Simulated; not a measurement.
# Cu2Sc2O4, r2SCAN +U: a self-consistent calculation at fixed positions

Program: an electronic-structure code (development build), plane waves with its own PAW datasets. The cell matches entry 4000166 of the Crystallography Open Database, at 1.005 times its volume per atom.

## Input

Lengths are in Å, energies in eV and positions fractional. Keys for the starting density, mixing and convergence are left out.

```yaml
crystal:
  lattice:
    - [3.24110989, 0.0, 0.0]
    - [-1.62055495, 2.80688511, 0.0]
    - [0.0, 0.0, 11.44209856]
  atoms:
    - { symbol: Cu, position: [0.3333, 0.6667, 0.25] }
    - { symbol: Cu, position: [0.6666, 0.3333, 0.75] }
    - { symbol: Sc, position: [0.0, 0.0, 0.0] }
    - { symbol: Sc, position: [0.0, 0.0, 0.5] }
    - { symbol: O, position: [0.3333, 0.6667, 0.08984] }
    - { symbol: O, position: [0.6666, 0.3333, 0.58984] }
    - { symbol: O, position: [0.3333, 0.6667, 0.41016] }
    - { symbol: O, position: [0.6667, 0.3334, 0.91016] }
kpoints:
  mp_grid: { grid: [6, 6, 2], shift: [0.0, 0.0, 0.0] }
magnetization:
  spin_polarized: false
scf:
  occupations: { method: fermi_dirac }
hamiltonian:
  pseudopotentials: { kind: paw }
  xc: r2scan
  hubbard:
    projectors: all-electron-ortho-atomic
    sites: [{ species: Cu, l: d, u_eff: 5.72 }]
basis:
  ecutwfc: 500
```

## Result

- Free energy: -19826.8606 eV per cell, -2478.3576 eV per atom (its zero depends on the PAW datasets)
- Energy extrapolated to zero smearing: -19826.8606 eV per cell
- Valence electrons: 84
- k-points at the start of the run: 40
- Spin: not polarised

Electrons near each atom are the smooth valence density's integral over a sphere (radii in Å: Cu 1.40, Sc 1.40, O 0.95). The spheres may overlap, only waves up to 11 Å⁻¹ are summed, and the values aren't ionic charges.

| Atom | Electrons |
|---|---|
| Cu 1 | 19.03 |
| Cu 2 | 19.03 |
| Sc 3 | 9.84 |
| Sc 4 | 9.84 |
| O 5 | 5.80 |
| O 6 | 5.79 |
| O 7 | 5.79 |
| O 8 | 5.80 |

Eigenvalues of the Hubbard occupation matrices (for one spin):

- Cu 1 3d: 0.89 1.00 1.00 1.00 1.00
- Cu 2 3d: 0.89 1.00 1.00 1.00 1.00

Long-wave Fourier components of the smooth valence density, as its integral over the cell times exp(-iG·r), in electrons:

| h k l | d, Å | Re | Im |
|---|---|---|---|
| 0 0 2 | 5.721 | -7.26 | 0.00 |
| 0 0 4 | 2.861 | 29.6 | 0.00 |
| 0 1 0 | 2.807 | -11.0 | 0.00 |
| 1 -1 0 | 2.807 | -11.1 | -0.01 |
| 1 0 0 | 2.807 | -11.0 | -0.01 |
| 0 1 1 | 2.726 | 32.0 | 0.00 |
| 0 1 -1 | 2.726 | -32.0 | 0.00 |
| 1 -1 1 | 2.726 | 32.0 | 0.01 |
| 1 -1 -1 | 2.726 | -32.0 | -0.01 |
| 1 0 1 | 2.726 | -32.0 | -0.01 |
| 1 0 -1 | 2.726 | 32.0 | 0.01 |
| 0 1 2 | 2.520 | 20.6 | 0.00 |
| 0 1 -2 | 2.520 | 20.6 | 0.00 |
| 1 -1 2 | 2.520 | 20.7 | 0.00 |

This state isn't known to be the ground state.
